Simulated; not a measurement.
# Mg4Pt2Si2, r2SCAN: a self-consistent calculation at fixed positions

Program: an electronic-structure code (development build), plane waves with its own PAW datasets. The cell is strained, with displaced atoms. It was generated, and needn't be a real material.

## Input

Lengths are in Å, energies in eV and positions fractional. Keys for the starting density, mixing and convergence are left out.

```yaml
crystal:
  lattice:
    - [2.134106, 3.696626, -0.001428]
    - [-2.132737, 3.695835, -0.000697]
    - [-0.001467, -0.002463, 8.570605]
  atoms:
    - { symbol: Mg, position: [0.424374, 0.299204, 0.586856] }
    - { symbol: Mg, position: [0.651696, 0.683842, 0.048176] }
    - { symbol: Mg, position: [0.377661, 0.320675, 0.911157] }
    - { symbol: Mg, position: [0.664323, 0.665404, 0.410215] }
    - { symbol: Pt, position: [0.373088, 0.357638, 0.277824] }
    - { symbol: Pt, position: [0.706234, 0.757017, 0.766867] }
    - { symbol: Si, position: [0.027265, 0.955959, 0.254307] }
    - { symbol: Si, position: [0.979791, 0.007723, 0.786391] }
kpoints:
  mp_grid: { grid: [5, 5, 2], shift: [0.0, 0.0, 0.0] }
magnetization:
  spin_polarized: false
scf:
  occupations: { method: cold, width: 0.2375 }
  lower_state_search: "off"
hamiltonian:
  pseudopotentials: { kind: paw }
  xc: r2scan
basis:
  ecutwfc: 500
```

## Result

- Free energy: -34058.8665 eV per cell, -4257.3583 eV per atom (its zero depends on the PAW datasets)
- Energy extrapolated to zero smearing: -34058.8640 eV per cell
- Valence electrons: 84
- k-points at the start of the run: 26
- Spin: not polarised

Electrons near each atom are the smooth valence density's integral over a sphere (radii in Å: Mg 1.40, Pt 1.40, Si 1.40). The spheres may overlap, only waves up to 11 Å⁻¹ are summed, and the values aren't ionic charges.

| Atom | Electrons |
|---|---|
| Mg 1 | 9.17 |
| Mg 2 | 9.14 |
| Mg 3 | 9.38 |
| Mg 4 | 9.22 |
| Pt 5 | 17.33 |
| Pt 6 | 17.63 |
| Si 7 | 3.63 |
| Si 8 | 4.46 |

Long-wave Fourier components of the smooth valence density, as the integral over the cell of the density times exp(-iG·r), in electrons:

| h k l | d, Å | Re | Im |
|---|---|---|---|
| 0 0 1 | 8.571 | 0.49 | 2.11 |
| 0 0 2 | 4.285 | -13.4 | 11.7 |
| 1 1 0 | 3.696 | -22.1 | 11.7 |
| 1 0 0 | 3.696 | -30.0 | 7.15 |
| 0 1 0 | 3.695 | -16.8 | 2.59 |
| 1 1 -1 | 3.395 | -3.82 | 5.97 |
| 1 0 -1 | 3.395 | 12.5 | -0.39 |
| 1 1 1 | 3.393 | -0.74 | -12.5 |
| 1 0 1 | 3.393 | -9.12 | 3.81 |
| 0 1 1 | 3.393 | -6.80 | 12.5 |
| 0 1 -1 | 3.393 | 9.34 | -3.86 |
| 0 0 3 | 2.857 | 6.30 | 0.77 |
| 1 1 -2 | 2.800 | 4.24 | -4.83 |
| 1 0 -2 | 2.800 | -1.71 | 3.43 |

This state isn't known to be the ground state.
